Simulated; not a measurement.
# N4P2Li2, PBE: a self-consistent calculation at fixed positions

Program: an electronic-structure code (development build), plane waves with its own PAW datasets. The cell is strained, with displaced atoms. It was generated, and needn't be a real material.

## Input

Lengths are in Å, energies in eV and positions fractional. Keys for the starting density, mixing and convergence are left out.

```yaml
crystal:
  lattice:
    - [0.027778, 4.776235, 0.037724]
    - [4.646587, 0.027778, 0.055706]
    - [2.293847, 2.37266, -3.490103]
  atoms:
    - { symbol: "N", position: [0.361857, 0.294178, 0.747216] }
    - { symbol: "N", position: [0.717024, 0.142723, 0.242749] }
    - { symbol: "N", position: [0.873263, 0.970743, 0.729394] }
    - { symbol: "N", position: [0.058153, 0.628718, 0.238654] }
    - { symbol: P, position: [0.012227, 0.00418, 0.982011] }
    - { symbol: P, position: [0.758589, 0.238597, 0.511575] }
    - { symbol: Li, position: [0.486125, 0.485471, 0.006613] }
    - { symbol: Li, position: [0.245578, 0.772487, 0.493788] }
kpoints:
  mp_grid: { grid: [5, 5, 5], shift: [0.0, 0.5, 0.5] }
magnetization:
  spin_polarized: false
scf:
  occupations: { method: fermi_dirac }
  lower_state_search: "off"
hamiltonian:
  pseudopotentials: { kind: paw }
  xc: pbe
basis:
  ecutwfc: 420
```

## Result

- Free energy: -3462.1748 eV per cell, -432.7719 eV per atom (its zero depends on the PAW datasets)
- Energy extrapolated to zero smearing: -3462.1748 eV per cell
- Valence electrons: 36
- k-points at the start of the run: 63
- Spin: not polarised

Electrons near each atom are the smooth valence density's integral over a sphere (radii in Å: N 1.02, P 1.39, Li 1.40). The spheres may overlap, only waves up to 11 Å⁻¹ are summed, and the values aren't ionic charges.

| Atom | Electrons |
|---|---|
| N 1 | 5.23 |
| N 2 | 5.25 |
| N 3 | 5.44 |
| N 4 | 5.19 |
| P 5 | 7.15 |
| P 6 | 7.56 |
| Li 7 | 3.13 |
| Li 8 | 3.09 |

Long-wave Fourier components of the smooth valence density, as the integral over the cell of the density times exp(-iG·r), in electrons:

| h k l | d, Å | Re | Im |
|---|---|---|---|
| 1 0 0 | 3.987 | 3.77 | 2.32 |
| 1 0 1 | 3.929 | 2.55 | -3.37 |
| 0 1 0 | 3.926 | 3.42 | -4.04 |
| 0 1 1 | 3.840 | 2.35 | 3.49 |
| 0 0 1 | 3.536 | -0.13 | 0.17 |
| 1 1 1 | 3.349 | -0.11 | -0.56 |
| 1 -1 0 | 3.311 | -0.23 | 0.54 |
| 1 1 0 | 2.467 | 5.91 | 9.88 |
| 1 -1 1 | 2.424 | 3.90 | 9.95 |
| 1 -1 -1 | 2.409 | 4.79 | -10.2 |
| 1 1 2 | 2.397 | 5.52 | -9.65 |
| 2 0 1 | 2.388 | -3.60 | -0.49 |
| 0 2 1 | 2.323 | -3.28 | 0.47 |
| 1 0 -1 | 2.127 | -2.71 | 2.16 |

This state isn't known to be the ground state.
